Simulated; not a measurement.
# TlBr, RPBE: a self-consistent calculation at fixed positions

Program: an electronic-structure code (development build), plane waves with its own PAW datasets. The cell matches entry 9008793 of the Crystallography Open Database, at 0.985 times its volume per atom.

## Input

Lengths are in Å, energies in eV and positions fractional. Keys for the starting density, mixing and convergence are left out.

```yaml
crystal:
  lattice:
    - [3.94969183, 0.0, 0.0]
    - [0.0, 3.94969183, 0.0]
    - [0.0, 0.0, 3.94969183]
  atoms:
    - { symbol: Tl, position: [0.0, 0.0, 0.0] }
    - { symbol: Br, position: [0.5, 0.5, 0.5] }
kpoints:
  mp_grid: { grid: [5, 5, 5], shift: [0.5, 0.5, 0.5] }
magnetization:
  spin_polarized: false
scf:
  occupations: { method: methfessel_paxton, width: 0.2215 }
  lower_state_search: "off"
hamiltonian:
  pseudopotentials: { kind: paw }
  xc: rpbe
basis:
  ecutwfc: 420
```

## Result

- Free energy: -14250.2310 eV per cell, -7125.1155 eV per atom (its zero depends on the PAW datasets)
- Energy extrapolated to zero smearing: -14250.2310 eV per cell
- Valence electrons: 20
- k-points at the start of the run: 10
- Spin: not polarised

Electrons near each atom are the smooth valence density's integral over a sphere (radii in Å: Tl 1.40, Br 1.40). The spheres may overlap, only waves up to 11 Å⁻¹ are summed, and the values aren't ionic charges.

| Atom | Electrons |
|---|---|
| Tl 1 | 11.13 |
| Br 2 | 6.06 |

Long-wave Fourier components of the smooth valence density, as its integral over the cell times exp(-iG·r), in electrons:

| h k l | d, Å | Re | Im |
|---|---|---|---|
| 0 0 1 | 3.950 | 4.45 | 0.00 |
| 0 1 0 | 3.950 | 4.45 | 0.00 |
| 1 0 0 | 3.950 | 4.45 | 0.00 |
| 0 1 1 | 2.793 | 8.89 | 0.00 |
| 0 1 -1 | 2.793 | 8.89 | 0.00 |
| 1 0 1 | 2.793 | 8.89 | 0.00 |
| 1 0 -1 | 2.793 | 8.89 | 0.00 |
| 1 1 0 | 2.793 | 8.89 | 0.00 |
| 1 -1 0 | 2.793 | 8.89 | 0.00 |
| 1 1 1 | 2.280 | 3.54 | 0.00 |
| 1 1 -1 | 2.280 | 3.54 | 0.00 |
| 1 -1 1 | 2.280 | 3.54 | 0.00 |
| 1 -1 -1 | 2.280 | 3.54 | 0.00 |
| 0 0 2 | 1.975 | 4.42 | 0.00 |

This state isn't known to be the ground state.
